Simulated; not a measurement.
# Cs2TeBr6, LDA with spin-orbit coupling: a self-consistent calculation at fixed positions

Program: an electronic-structure code (development build), plane waves with its own PAW datasets. The cell is strained, with displaced atoms. It was generated, and needn't be a real material. It carries a charge of -1 e.

## Input

Lengths are in Å, energies in eV and positions fractional. Keys for the starting density, mixing and convergence are left out.

```yaml
crystal:
  lattice:
    - [0.00974, 5.402338, 5.398057]
    - [5.449089, 0.00302, 5.404777]
    - [5.435939, 5.395909, 0.01617]
  atoms:
    - { symbol: Cs, position: [0.224157, 0.276525, 0.267885] }
    - { symbol: Cs, position: [0.762123, 0.728918, 0.751559] }
    - { symbol: Te, position: [0.006269, 0.991296, 0.994178] }
    - { symbol: Br, position: [0.756137, 0.232568, 0.240318] }
    - { symbol: Br, position: [0.23098, 0.748275, 0.261291] }
    - { symbol: Br, position: [0.262958, 0.748883, 0.779867] }
    - { symbol: Br, position: [0.748155, 0.24307, 0.751378] }
    - { symbol: Br, position: [0.241587, 0.221676, 0.752542] }
    - { symbol: Br, position: [0.753214, 0.75285, 0.247285] }
kpoints:
  mp_grid: { grid: [3, 3, 3], shift: [0.5, 0.0, 0.5] }
magnetization:
  noncollinear: true
  spin_orbit: true
scf:
  occupations: { method: fermi_dirac }
hamiltonian:
  pseudopotentials: { kind: paw_fr }
  xc: lda
total_charge: -1
basis:
  ecutwfc: 420
```

## Result

- Free energy: -34016.4386 eV per cell, -3779.6043 eV per atom (its zero depends on the PAW datasets)
- Energy extrapolated to zero smearing: -34016.3831 eV per cell
- Valence electrons: 77
- k-points at the start of the run: 14
- Spin: spinor wavefunctions, with every site's spin moment under 0.01 μB

Electrons near each atom are the smooth valence density's integral over a sphere (radii in Å: Cs 1.40, Te 1.40, Br 1.40). The spheres may overlap, only waves up to 11 Å⁻¹ are summed, and the values aren't ionic charges.

| Atom | Electrons |
|---|---|
| Cs 1 | 6.68 |
| Cs 2 | 6.68 |
| Te 3 | 14.24 |
| Br 4 | 6.11 |
| Br 5 | 6.11 |
| Br 6 | 6.16 |
| Br 7 | 6.10 |
| Br 8 | 6.15 |
| Br 9 | 6.10 |

Long-wave Fourier components of the smooth valence density, as the integral over the cell of the density times exp(-iG·r), in electrons:

| h k l | d, Å | Re | Im |
|---|---|---|---|
| 1 1 1 | 6.257 | 18.4 | 0.66 |
| 0 1 0 | 6.253 | 13.5 | 0.89 |
| 1 0 0 | 6.242 | 16.0 | -0.32 |
| 0 0 1 | 6.232 | 14.2 | 0.38 |
| 0 1 1 | 5.438 | 12.1 | 2.92 |
| 1 0 1 | 5.398 | 11.4 | -1.22 |
| 1 1 0 | 5.393 | 11.8 | -0.15 |
| 1 2 1 | 3.837 | 12.0 | 0.03 |
| 1 -1 0 | 3.832 | 11.3 | -0.39 |
| 1 1 2 | 3.829 | 11.9 | 1.82 |
| 1 0 -1 | 3.821 | 11.5 | 0.78 |
| 2 1 1 | 3.818 | 11.6 | -2.66 |
| 0 1 -1 | 3.812 | 11.6 | 0.37 |
| 0 2 1 | 3.278 | 12.4 | 1.35 |

This state isn't known to be the ground state.
